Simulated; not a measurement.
# CuPO4, r2SCAN: a self-consistent calculation at fixed positions

Program: an electronic-structure code (development build), plane waves with its own PAW datasets. The cell is a known structure type with other elements put in, at an estimated volume. It was generated, and needn't be a real material.

## Input

Lengths are in Å, energies in eV and positions fractional. Keys for the starting density, mixing and convergence are left out.

```yaml
crystal:
  lattice:
    - [-2.38500554, 2.38500554, 3.24557525]
    - [2.38500554, -2.38500554, 3.24557525]
    - [2.38500554, 2.38500554, -3.24557525]
  atoms:
    - { symbol: Cu, position: [0.0, 0.0, 0.0] }
    - { symbol: P, position: [0.25, 0.75, 0.5] }
    - { symbol: O, position: [0.368, 0.3899, 0.4979] }
    - { symbol: O, position: [0.6101, 0.108, 0.9781] }
    - { symbol: O, position: [0.892, 0.8701, 0.5021] }
    - { symbol: O, position: [0.1299, 0.632, 0.0219] }
kpoints:
  mp_grid: { grid: [5, 5, 5], shift: [0.5, 0.5, 0.5] }
magnetization:
  spin_polarized: false
scf:
  occupations: { method: fermi_dirac }
  lower_state_search: "off"
hamiltonian:
  pseudopotentials: { kind: paw }
  xc: r2scan
basis:
  ecutwfc: 500
```

## Result

- Free energy: -9658.7478 eV per cell, -1609.7913 eV per atom (its zero depends on the PAW datasets)
- Energy extrapolated to zero smearing: -9658.6654 eV per cell
- Valence electrons: 48
- k-points at the start of the run: 21
- Spin: not polarised

Electrons near each atom are the smooth valence density's integral over a sphere (radii in Å: Cu 1.40, P 1.39, O 0.95). The spheres may overlap, only waves up to 11 Å⁻¹ are summed, and the values aren't ionic charges.

| Atom | Electrons |
|---|---|
| Cu 1 | 19.36 |
| P 2 | 5.83 |
| O 3 | 5.59 |
| O 4 | 5.59 |
| O 5 | 5.59 |
| O 6 | 5.59 |

Long-wave Fourier components of the smooth valence density, as its integral over the cell times exp(-iG·r), in electrons:

| h k l | d, Å | Re | Im |
|---|---|---|---|
| 0 1 0 | 3.844 | 15.7 | 3.23 |
| 0 1 -1 | 3.844 | 15.7 | -3.23 |
| 1 0 0 | 3.844 | 15.7 | -3.23 |
| 1 0 -1 | 3.844 | 15.7 | 3.23 |
| 0 0 1 | 3.373 | 13.2 | 0.00 |
| 1 -1 0 | 3.373 | 13.2 | 0.00 |
| 1 1 -1 | 3.246 | 11.9 | 0.00 |
| 1 -1 1 | 2.385 | -0.93 | 0.00 |
| 1 -1 -1 | 2.385 | -0.93 | 0.00 |
| 0 2 -1 | 2.339 | 13.4 | -14.3 |
| 1 1 0 | 2.339 | 13.4 | 14.3 |
| 1 1 -2 | 2.339 | 13.4 | 14.3 |
| 2 0 -1 | 2.339 | 13.4 | -14.3 |
| 0 1 1 | 2.027 | 12.7 | 0.49 |

This state isn't known to be the ground state.
